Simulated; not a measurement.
# Lu4Si8Ru8, a composed functional: a self-consistent calculation at fixed positions

Program: an electronic-structure code (development build), plane waves with its own PAW datasets. The cell is strained, with displaced atoms. It was generated, and needn't be a real material.

## Input

Lengths are in Å, energies in eV and positions fractional. Keys for the starting density, mixing and convergence are left out.

```yaml
crystal:
  lattice:
    - [-2.169071, 5.933333, 4.703398]
    - [6.171358, -2.054821, 4.657405]
    - [2.189938, 2.075688, -4.823235]
  atoms:
    - { symbol: Lu, position: [0.996953, 0.001854, 0.014364] }
    - { symbol: Lu, position: [0.013493, 0.497048, 0.502869] }
    - { symbol: Lu, position: [0.478742, 0.01848, 0.476415] }
    - { symbol: Lu, position: [0.463798, 0.501087, 0.968926] }
    - { symbol: Si, position: [0.197601, 0.191881, 0.611865] }
    - { symbol: Si, position: [0.196009, 0.70695, 0.135967] }
    - { symbol: Si, position: [0.677174, 0.205177, 0.103576] }
    - { symbol: Si, position: [0.690265, 0.720974, 0.655432] }
    - { symbol: Si, position: [0.319798, 0.310053, 0.362867] }
    - { symbol: Si, position: [0.326974, 0.824062, 0.88297] }
    - { symbol: Si, position: [0.823758, 0.313093, 0.906306] }
    - { symbol: Si, position: [0.842139, 0.809423, 0.402006] }
    - { symbol: Ru, position: [0.383945, 0.147482, 0.021408] }
    - { symbol: Ru, position: [0.371592, 0.611128, 0.477373] }
    - { symbol: Ru, position: [0.872104, 0.12965, 0.499777] }
    - { symbol: Ru, position: [0.866001, 0.655305, 0.01353] }
    - { symbol: Ru, position: [0.098067, 0.372201, 0.968607] }
    - { symbol: Ru, position: [0.108455, 0.865307, 0.458752] }
    - { symbol: Ru, position: [0.598296, 0.387672, 0.499024] }
    - { symbol: Ru, position: [0.621261, 0.857724, 0.943922] }
kpoints:
  mp_grid: { grid: [3, 3, 4], shift: [0.0, 0.5, 0.0] }
magnetization:
  spin_polarized: false
scf:
  occupations: { method: fermi_dirac, width: 0.0106 }
  lower_state_search: "off"
hamiltonian:
  pseudopotentials: { kind: paw }
  xc: { exchange: { rpw86: 0.54, b88: 0.46 }, correlation: pbe }
basis:
  ecutwfc: 420
```

## Result

- Free energy: -111576.3801 eV per cell, -5578.8190 eV per atom (its zero depends on the PAW datasets)
- Energy extrapolated to zero smearing: -111576.3778 eV per cell
- Valence electrons: 260
- k-points at the start of the run: 19
- Spin: not polarised

Electrons near each atom are the smooth valence density's integral over a sphere (radii in Å: Lu 1.40, Si 1.40, Ru 1.40). The spheres may overlap, only waves up to 11 Å⁻¹ are summed, and the values aren't ionic charges.

| Atom | Electrons |
|---|---|
| Lu 1 | 22.93 |
| Lu 2 | 22.86 |
| Lu 3 | 22.91 |
| Lu 4 | 22.91 |
| Si 5 | 3.96 |
| Si 6 | 4.14 |
| Si 7 | 4.08 |
| Si 8 | 4.93 |
| Si 9 | 4.84 |
| Si 10 | 3.97 |
| Si 11 | 4.33 |
| Si 12 | 4.56 |
| Ru 13 | 15.67 |
| Ru 14 | 15.60 |
| Ru 15 | 15.33 |
| Ru 16 | 15.62 |
| Ru 17 | 15.58 |
| Ru 18 | 15.80 |
| Ru 19 | 15.57 |
| Ru 20 | 15.81 |

Long-wave Fourier components of the smooth valence density, as its integral over the cell times exp(-iG·r), in electrons:

| h k l | d, Å | Re | Im |
|---|---|---|---|
| 0 1 0 | 7.539 | -2.37 | -1.64 |
| 1 0 0 | 7.302 | 0.22 | -8.17 |
| 1 -1 0 | 5.769 | 8.07 | 2.52 |
| 1 0 -1 | 5.145 | 7.16 | 8.42 |
| 0 0 1 | 5.056 | -0.32 | -1.65 |
| 0 1 -1 | 5.037 | 1.81 | 12.2 |
| 1 1 0 | 4.842 | -0.29 | 10.7 |
| 1 1 -1 | 4.747 | -18.8 | 3.96 |
| 1 -1 -1 | 3.881 | 77.5 | 2.45 |
| 0 2 0 | 3.770 | 56.5 | -1.93 |
| 1 -1 1 | 3.728 | 51.4 | 10.7 |
| 2 0 -1 | 3.677 | -9.17 | 7.79 |
| 0 1 1 | 3.675 | 2.18 | -5.34 |
| 0 2 -1 | 3.655 | -3.93 | 4.03 |

This state isn't known to be the ground state.
